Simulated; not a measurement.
# N2Tm2I2, a composed functional: a self-consistent calculation at fixed positions

Program: an electronic-structure code (development build), plane waves with its own PAW datasets. The cell is a known structure type with other elements put in, then strained and with its atoms displaced. It was generated, and needn't be a real material.

## Input

Lengths are in Å, energies in eV and positions fractional. Keys for the starting density, mixing and convergence are left out.

```yaml
crystal:
  lattice:
    - [4.041641, 0.001983, 0.015737]
    - [0.001769, 3.585848, 0.03663]
    - [0.035758, 0.093321, 9.180358]
  atoms:
    - { symbol: "N", position: [0.960521, 0.991091, 0.963071] }
    - { symbol: "N", position: [0.480419, 0.429448, 0.032703] }
    - { symbol: Tm, position: [0.006602, 0.518823, 0.082825] }
    - { symbol: Tm, position: [0.494549, 0.939053, 0.898988] }
    - { symbol: I, position: [0.978524, 0.086236, 0.324665] }
    - { symbol: I, position: [0.503139, 0.464658, 0.670064] }
kpoints:
  mp_grid: { grid: [5, 5, 2], shift: [0.0, 0.5, 0.5] }
magnetization:
  spin_polarized: false
scf:
  occupations: { method: fermi_dirac, width: 0.0358 }
  lower_state_search: "off"
hamiltonian:
  pseudopotentials: { kind: paw }
  xc: { exchange: { b88: 0.41, rpbe: 0.59 }, correlation: lda }
basis:
  ecutwfc: 420
```

## Result

- Free energy: -41985.5368 eV per cell, -6997.5895 eV per atom (its zero depends on the PAW datasets)
- Energy extrapolated to zero smearing: -41985.5175 eV per cell
- Valence electrons: 90
- k-points at the start of the run: 25
- Spin: not polarised

Electrons near each atom are the smooth valence density's integral over a sphere (radii in Å: N 1.02, Tm 1.40, I 1.40). The spheres may overlap, only waves up to 11 Å⁻¹ are summed, and the values aren't ionic charges.

| Atom | Electrons |
|---|---|
| N 1 | 5.05 |
| N 2 | 4.99 |
| Tm 3 | 21.69 |
| Tm 4 | 21.60 |
| I 5 | 15.22 |
| I 6 | 15.26 |

Long-wave Fourier components of the smooth valence density, as its integral over the cell times exp(-iG·r), in electrons:

| h k l | d, Å | Re | Im |
|---|---|---|---|
| 0 0 1 | 9.179 | 31.0 | 1.96 |
| 0 0 2 | 4.589 | 8.11 | 1.47 |
| 1 0 0 | 4.042 | -0.23 | 1.06 |
| 1 0 1 | 3.709 | 2.27 | -39.8 |
| 1 0 -1 | 3.688 | 0.49 | 36.8 |
| 0 1 0 | 3.585 | -2.13 | -1.58 |
| 0 1 1 | 3.363 | -6.80 | 10.1 |
| 0 1 -1 | 3.317 | 5.41 | 8.05 |
| 0 0 3 | 3.060 | 21.1 | 0.37 |
| 1 0 2 | 3.045 | 1.14 | -10.2 |
| 1 0 -2 | 3.022 | 4.20 | 8.11 |
| 0 1 2 | 2.854 | -5.43 | 49.8 |
| 0 1 -2 | 2.798 | -0.68 | -37.9 |
| 1 1 0 | 2.683 | -4.85 | -2.74 |

This state isn't known to be the ground state.
